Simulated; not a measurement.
# Sr2F8Cu2Ag2Se4Re2, PBE: a self-consistent calculation at fixed positions

Program: an electronic-structure code (development build), plane waves with its own PAW datasets. The cell is a stack of two films. It was generated, and needn't be a real material.

## Input

Lengths are in Å, energies in eV and positions fractional. Keys for the starting density, mixing and convergence are left out.

```yaml
crystal:
  lattice:
    - [5.784156, -0.015644, -0.039955]
    - [2.908507, -6.043397, -0.052117]
    - [-0.077672, 0.059495, 11.322031]
  atoms:
    - { symbol: Sr, position: [0.06275, 0.956198, 0.259752] }
    - { symbol: Sr, position: [0.700094, 0.721107, 0.044684] }
    - { symbol: F, position: [0.607098, 0.222164, 0.284889] }
    - { symbol: F, position: [0.079136, 0.293431, 0.358216] }
    - { symbol: F, position: [0.357905, 0.069936, 0.134393] }
    - { symbol: F, position: [0.906381, 0.02032, 0.070301] }
    - { symbol: F, position: [0.493777, 0.833385, 0.393365] }
    - { symbol: F, position: [0.170343, 0.455154, 0.042718] }
    - { symbol: F, position: [0.891754, 0.676271, 0.255177] }
    - { symbol: F, position: [0.444345, 0.589665, 0.162498] }
    - { symbol: Cu, position: [0.402126, 0.344375, 0.152621] }
    - { symbol: Cu, position: [0.806454, 0.560603, 0.370659] }
    - { symbol: Ag, position: [0.184875, 0.116396, 0.498752] }
    - { symbol: Ag, position: [0.852113, 0.716632, 0.635676] }
    - { symbol: Se, position: [0.433613, 0.05082, 0.695181] }
    - { symbol: Se, position: [0.743277, 0.421169, 0.577906] }
    - { symbol: Se, position: [0.823904, 0.275947, 0.918519] }
    - { symbol: Se, position: [0.169834, 0.671176, 0.808816] }
    - { symbol: Re, position: [0.51254, 0.360693, 0.744104] }
    - { symbol: Re, position: [0.246948, 0.961262, 0.873506] }
kpoints:
  mp_grid: { grid: [4, 3, 2], shift: [0.0, 0.5, 0.0] }
magnetization:
  spin_polarized: false
scf:
  occupations: { method: fermi_dirac }
  lower_state_search: "off"
hamiltonian:
  pseudopotentials: { kind: paw }
  xc: pbe
basis:
  ecutwfc: 420
```

## Result

- Free energy: -85599.8827 eV per cell, -4279.9941 eV per atom (its zero depends on the PAW datasets)
- Energy extrapolated to zero smearing: -85599.6874 eV per cell
- Valence electrons: 246
- k-points at the start of the run: 14
- Spin: not polarised

Electrons near each atom are the smooth valence density's integral over a sphere (radii in Å: Sr 1.40, F 0.96, Cu 1.40, Ag 1.40, Se 1.40, Re 1.40). The spheres may overlap, only waves up to 11 Å⁻¹ are summed, and the values aren't ionic charges.

| Atom | Electrons |
|---|---|
| Sr 1 | 8.06 |
| Sr 2 | 8.04 |
| F 3 | 6.70 |
| F 4 | 6.80 |
| F 5 | 6.69 |
| F 6 | 6.68 |
| F 7 | 6.68 |
| F 8 | 6.75 |
| F 9 | 6.80 |
| F 10 | 6.75 |
| Cu 11 | 19.73 |
| Cu 12 | 19.51 |
| Ag 13 | 18.25 |
| Ag 14 | 18.10 |
| Se 15 | 15.27 |
| Se 16 | 15.14 |
| Se 17 | 15.00 |
| Se 18 | 15.46 |
| Re 19 | 13.69 |
| Re 20 | 13.61 |

Long-wave Fourier components of the smooth valence density, as its integral over the cell times exp(-iG·r), in electrons:

| h k l | d, Å | Re | Im |
|---|---|---|---|
| 0 0 1 | 11.321 | -4.91 | 2.40 |
| 0 1 0 | 6.035 | -14.5 | -15.8 |
| 0 0 2 | 5.660 | -18.7 | -10.9 |
| 0 1 -1 | 5.349 | 10.8 | -15.2 |
| 0 1 1 | 5.303 | -3.61 | 5.42 |
| 1 1 0 | 5.227 | -16.1 | -20.1 |
| 1 0 0 | 5.205 | -2.01 | 1.24 |
| 1 1 -1 | 4.776 | 35.2 | 24.6 |
| 1 0 -1 | 4.743 | -13.6 | -20.1 |
| 1 0 1 | 4.715 | -5.40 | -22.3 |
| 1 1 1 | 4.715 | 31.0 | 47.3 |
| 0 1 -2 | 4.151 | 12.7 | -15.8 |
| 0 1 2 | 4.107 | -0.57 | -8.31 |
| 1 1 -2 | 3.873 | -44.5 | -62.5 |

This state isn't known to be the ground state.
